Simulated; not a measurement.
# Ge4Cl4O2, r2SCAN: a self-consistent calculation at fixed positions

Program: an electronic-structure code (development build), plane waves with its own PAW datasets. The cell is a known structure type with other elements put in, at an estimated volume, with no exact symmetry. It was generated, and needn't be a real material.

## Input

Lengths are in Å, energies in eV and positions fractional. Keys for the starting density, mixing and convergence are left out.

```yaml
crystal:
  lattice:
    - [-3.90163477, 4.98859422, 0.13288811]
    - [3.91728162, 0.14649324, 5.03611699]
    - [4.03745884, 5.09430395, 0.05239877]
  atoms:
    - { symbol: Ge, position: [0.482567, 0.95472, 0.526286] }
    - { symbol: Ge, position: [0.475681, 0.016456, 0.007004] }
    - { symbol: Ge, position: [0.990846, 0.50093, 0.50032] }
    - { symbol: Ge, position: [0.485768, 0.499083, 0.503252] }
    - { symbol: Cl, position: [0.30585, 0.634958, 0.903403] }
    - { symbol: Cl, position: [0.926602, 0.819323, 0.370444] }
    - { symbol: Cl, position: [0.709881, 0.375937, 0.014352] }
    - { symbol: Cl, position: [0.087403, 0.142791, 0.649199] }
    - { symbol: O, position: [0.617169, 0.247961, 0.64046] }
    - { symbol: O, position: [0.403857, 0.739184, 0.393036] }
kpoints:
  mp_grid: { grid: [4, 4, 4], shift: [0.0, 0.0, 0.0] }
magnetization:
  spin_polarized: false
scf:
  occupations: { method: gaussian, width: 0.0388 }
  lower_state_search: "off"
hamiltonian:
  pseudopotentials: { kind: paw }
  xc: r2scan
basis:
  ecutwfc: 500
```

## Result

- Free energy: -22680.7190 eV per cell, -2268.0719 eV per atom (its zero depends on the PAW datasets)
- Energy extrapolated to zero smearing: -22680.7190 eV per cell
- Valence electrons: 96
- k-points at the start of the run: 36
- Spin: not polarised

Electrons near each atom are the smooth valence density's integral over a sphere (radii in Å: Ge 1.40, Cl 1.28, O 0.95). The spheres may overlap, only waves up to 11 Å⁻¹ are summed, and the values aren't ionic charges.

| Atom | Electrons |
|---|---|
| Ge 1 | 13.17 |
| Ge 2 | 12.88 |
| Ge 3 | 13.10 |
| Ge 4 | 13.58 |
| Cl 5 | 6.33 |
| Cl 6 | 6.40 |
| Cl 7 | 6.25 |
| Cl 8 | 6.29 |
| O 9 | 5.74 |
| O 10 | 5.88 |

Long-wave Fourier components of the smooth valence density, as its integral over the cell times exp(-iG·r), in electrons:

| h k l | d, Å | Re | Im |
|---|---|---|---|
| 0 1 1 | 5.379 | 25.6 | -5.90 |
| 1 0 0 | 5.355 | -25.9 | -3.22 |
| 0 0 1 | 5.348 | -28.7 | 5.65 |
| 1 -1 0 | 5.172 | -25.7 | -1.59 |
| 0 1 0 | 5.073 | -2.60 | 2.91 |
| 1 0 1 | 5.037 | -0.18 | -1.64 |
| 1 -1 -1 | 3.968 | -4.02 | -3.27 |
| 1 1 1 | 3.643 | 2.57 | 4.34 |
| 1 -1 1 | 3.510 | -4.89 | -7.40 |
| 0 1 2 | 3.159 | -23.0 | -3.91 |
| 1 0 -1 | 3.158 | -2.25 | 2.71 |
| 1 -2 -1 | 3.094 | 2.52 | -8.67 |
| 2 -1 0 | 3.076 | 22.4 | -2.89 |
| 1 1 0 | 3.014 | -6.01 | -4.47 |

This state isn't known to be the ground state.
